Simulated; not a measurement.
# Ta2P2, HSE06: a self-consistent calculation at fixed positions

Program: an electronic-structure code (development build), plane waves with its own PAW datasets. The cell is strained, with displaced atoms. It was generated, and needn't be a real material.

## Input

Lengths are in Å, energies in eV and positions fractional. Keys for the starting density, mixing and convergence are left out.

```yaml
crystal:
  lattice:
    - [0.061405, 3.348203, -0.059995]
    - [3.356662, 0.061405, -0.038466]
    - [1.774819, 1.807408, -5.953805]
  atoms:
    - { symbol: Ta, position: [0.000361, 0.988531, 0.999341] }
    - { symbol: Ta, position: [0.7555, 0.258268, 0.504008] }
    - { symbol: P, position: [0.504332, 0.490943, 0.999618] }
    - { symbol: P, position: [0.239549, 0.75837, 0.497168] }
kpoints:
  mp_grid: { grid: [4, 4, 2], shift: [0, 0, 0] }
magnetization:
  spin_polarized: false
scf:
  occupations: { method: gaussian, width: 0.1023 }
hamiltonian:
  pseudopotentials: { kind: paw }
  xc: hse06
basis:
  ecutwfc: 420
```

## Result

The hybrid ran on the mesh above. Its free energy and density were then corrected to a 6×6×3 mesh, by adding the change that a PBE run showed between the two meshes.

- Free energy: -21377.9618 eV per cell, -5344.4905 eV per atom (its zero depends on the PAW datasets)
- Valence electrons: 36
- k-points at the start of the run: 20
- Spin: not polarised

Electrons near each atom are the smooth valence density's integral over a sphere (radii in Å: Ta 1.40, P 1.39). The spheres may overlap, only waves up to 11 Å⁻¹ are summed, and the values aren't ionic charges.

| Atom | Electrons |
|---|---|
| Ta 1 | 11.44 |
| Ta 2 | 11.45 |
| P 3 | 5.20 |
| P 4 | 5.20 |

Long-wave Fourier components of the smooth valence density, as its integral over the cell times exp(-iG·r), in electrons:

| h k l | d, Å | Re | Im |
|---|---|---|---|
| 0 0 1 | 5.901 | 0.00 | 0.26 |
| 1 0 1 | 3.248 | 4.42 | -4.98 |
| 0 1 1 | 3.245 | 5.51 | 5.45 |
| 0 1 0 | 3.208 | 4.70 | -4.58 |
| 1 0 0 | 3.189 | 5.38 | 5.02 |
| 0 0 2 | 2.950 | 16.3 | -0.20 |
| 1 0 2 | 2.593 | 4.76 | 4.21 |
| 0 1 2 | 2.580 | 3.58 | -3.72 |
| 0 1 -1 | 2.526 | 4.06 | 4.29 |
| 1 0 -1 | 2.506 | 3.84 | -3.98 |
| 1 1 1 | 2.413 | 0.02 | 0.88 |
| 1 -1 0 | 2.327 | -0.01 | -0.58 |
| 1 1 2 | 2.265 | 10.0 | -0.19 |
| 1 1 0 | 2.202 | 9.39 | -0.04 |

This state isn't known to be the ground state.
